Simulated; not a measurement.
# Pd2Eu2Tl4, PBE: a self-consistent calculation at fixed positions

Program: an electronic-structure code (development build), plane waves with its own PAW datasets. The cell is strained, with displaced atoms. It was generated, and needn't be a real material.

## Input

Lengths are in Å, energies in eV and positions fractional. Keys for the starting density, mixing and convergence are left out.

```yaml
crystal:
  lattice:
    - [4.463512, 0.021196, -0.014977]
    - [2.206188, -5.284832, 0.030248]
    - [0.027222, 0.056858, -8.145972]
  atoms:
    - { symbol: Pd, position: [0.318476, 0.412601, 0.750521] }
    - { symbol: Pd, position: [0.690326, 0.574769, 0.246734] }
    - { symbol: Eu, position: [0.559965, 0.872662, 0.747587] }
    - { symbol: Eu, position: [0.430707, 0.122347, 0.23861] }
    - { symbol: Tl, position: [0.162005, 0.688696, 0.450358] }
    - { symbol: Tl, position: [0.856701, 0.291357, 0.949262] }
    - { symbol: Tl, position: [0.88033, 0.280649, 0.554039] }
    - { symbol: Tl, position: [0.1587, 0.712881, 0.066262] }
kpoints:
  mp_grid: { grid: [4, 4, 3], shift: [0.0, 0.0, 0.5] }
magnetization:
  spin_polarized: false
scf:
  occupations: { method: fermi_dirac }
  lower_state_search: "off"
hamiltonian:
  pseudopotentials: { kind: paw }
  xc: pbe
basis:
  ecutwfc: 420
```

## Result

- Free energy: -77244.9617 eV per cell, -9655.6202 eV per atom (its zero depends on the PAW datasets)
- Energy extrapolated to zero smearing: -77244.0387 eV per cell
- Valence electrons: 122
- k-points at the start of the run: 26
- Spin: not polarised

Electrons near each atom are the smooth valence density's integral over a sphere (radii in Å: Pd 1.40, Eu 1.40, Tl 1.40). The spheres may overlap, only waves up to 11 Å⁻¹ are summed, and the values aren't ionic charges.

| Atom | Electrons |
|---|---|
| Pd 1 | 17.34 |
| Pd 2 | 17.38 |
| Eu 3 | 14.73 |
| Eu 4 | 14.74 |
| Tl 5 | 11.40 |
| Tl 6 | 11.40 |
| Tl 7 | 11.39 |
| Tl 8 | 11.41 |

Long-wave Fourier components of the smooth valence density, as its integral over the cell times exp(-iG·r), in electrons:

| h k l | d, Å | Re | Im |
|---|---|---|---|
| 0 0 1 | 8.145 | 0.92 | -0.72 |
| 0 1 0 | 5.295 | -18.8 | -1.29 |
| 0 1 -1 | 4.468 | -7.98 | -1.44 |
| 0 1 1 | 4.411 | 9.92 | 0.40 |
| 1 0 0 | 4.127 | -11.3 | -2.40 |
| 1 1 0 | 4.099 | -3.54 | -2.15 |
| 0 0 2 | 4.073 | -24.5 | -4.29 |
| 1 0 1 | 3.699 | 5.26 | 0.51 |
| 1 0 -1 | 3.664 | -8.35 | 1.49 |
| 1 1 1 | 3.662 | -8.91 | -1.25 |
| 1 1 -1 | 3.661 | 9.90 | 0.31 |
| 0 1 -2 | 3.250 | 0.52 | 1.09 |
| 0 1 2 | 3.206 | 1.57 | -1.91 |
| 1 0 2 | 2.916 | 37.6 | -0.01 |

This state isn't known to be the ground state.
